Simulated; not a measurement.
# K2Cl6, r2SCAN: a self-consistent calculation at fixed positions

Program: an electronic-structure code (development build), plane waves with its own PAW datasets. The cell is a crystal's, with a point defect. It was generated, and needn't be a real material.

## Input

Lengths are in Å, energies in eV and positions fractional. Keys for the starting density, mixing and convergence are left out.

```yaml
crystal:
  lattice:
    - [0.00686, 4.998652, 5.022802]
    - [5.064342, 0.013517, 5.016145]
    - [5.095576, 5.02323, -0.017717]
  atoms:
    - { symbol: K, position: [0.268819, 0.227312, 0.244892] }
    - { symbol: K, position: [0.826588, 0.757235, 0.69285] }
    - { symbol: Cl, position: [0.793441, 0.235442, 0.283059] }
    - { symbol: Cl, position: [0.190185, 0.768925, 0.277904] }
    - { symbol: Cl, position: [0.274609, 0.742262, 0.797012] }
    - { symbol: Cl, position: [0.753212, 0.250449, 0.784183] }
    - { symbol: Cl, position: [0.200174, 0.287364, 0.740388] }
    - { symbol: Cl, position: [0.7682, 0.776782, 0.197968] }
kpoints:
  mp_grid: { grid: [3, 3, 3], shift: [0.5, 0.0, 0.5] }
magnetization:
  spin_polarized: false
scf:
  occupations: { method: methfessel_paxton, width: 0.0988 }
  lower_state_search: "off"
hamiltonian:
  pseudopotentials: { kind: paw }
  xc: r2scan
basis:
  ecutwfc: 500
```

## Result

- Free energy: -9590.7970 eV per cell, -1198.8496 eV per atom (its zero depends on the PAW datasets)
- Energy extrapolated to zero smearing: -9590.7927 eV per cell
- Valence electrons: 60
- k-points at the start of the run: 14
- Spin: not polarised

Electrons near each atom are the smooth valence density's integral over a sphere (radii in Å: K 1.40, Cl 1.28). The spheres may overlap, only waves up to 11 Å⁻¹ are summed, and the values aren't ionic charges.

| Atom | Electrons |
|---|---|
| K 1 | 7.78 |
| K 2 | 7.82 |
| Cl 3 | 5.97 |
| Cl 4 | 5.98 |
| Cl 5 | 5.96 |
| Cl 6 | 5.94 |
| Cl 7 | 5.97 |
| Cl 8 | 5.95 |

Long-wave Fourier components of the smooth valence density, as its integral over the cell times exp(-iG·r), in electrons:

| h k l | d, Å | Re | Im |
|---|---|---|---|
| 0 0 1 | 5.843 | -0.12 | -0.31 |
| 1 1 1 | 5.816 | 0.80 | -0.06 |
| 1 0 0 | 5.806 | 7.94 | -0.28 |
| 0 1 0 | 5.795 | 1.89 | 0.15 |
| 0 1 1 | 5.076 | -2.83 | -4.27 |
| 1 1 0 | 5.028 | -2.03 | 4.12 |
| 1 0 1 | 5.004 | -4.19 | -0.14 |
| 1 0 -1 | 3.581 | 0.77 | -1.68 |
| 1 1 2 | 3.577 | 4.70 | 11.5 |
| 1 2 1 | 3.564 | 3.08 | 2.40 |
| 0 1 -1 | 3.551 | 2.79 | 3.19 |
| 1 -1 0 | 3.550 | 2.39 | -1.03 |
| 2 1 1 | 3.543 | 1.26 | -11.0 |
| 0 1 2 | 3.066 | 3.31 | 1.72 |

This state isn't known to be the ground state.
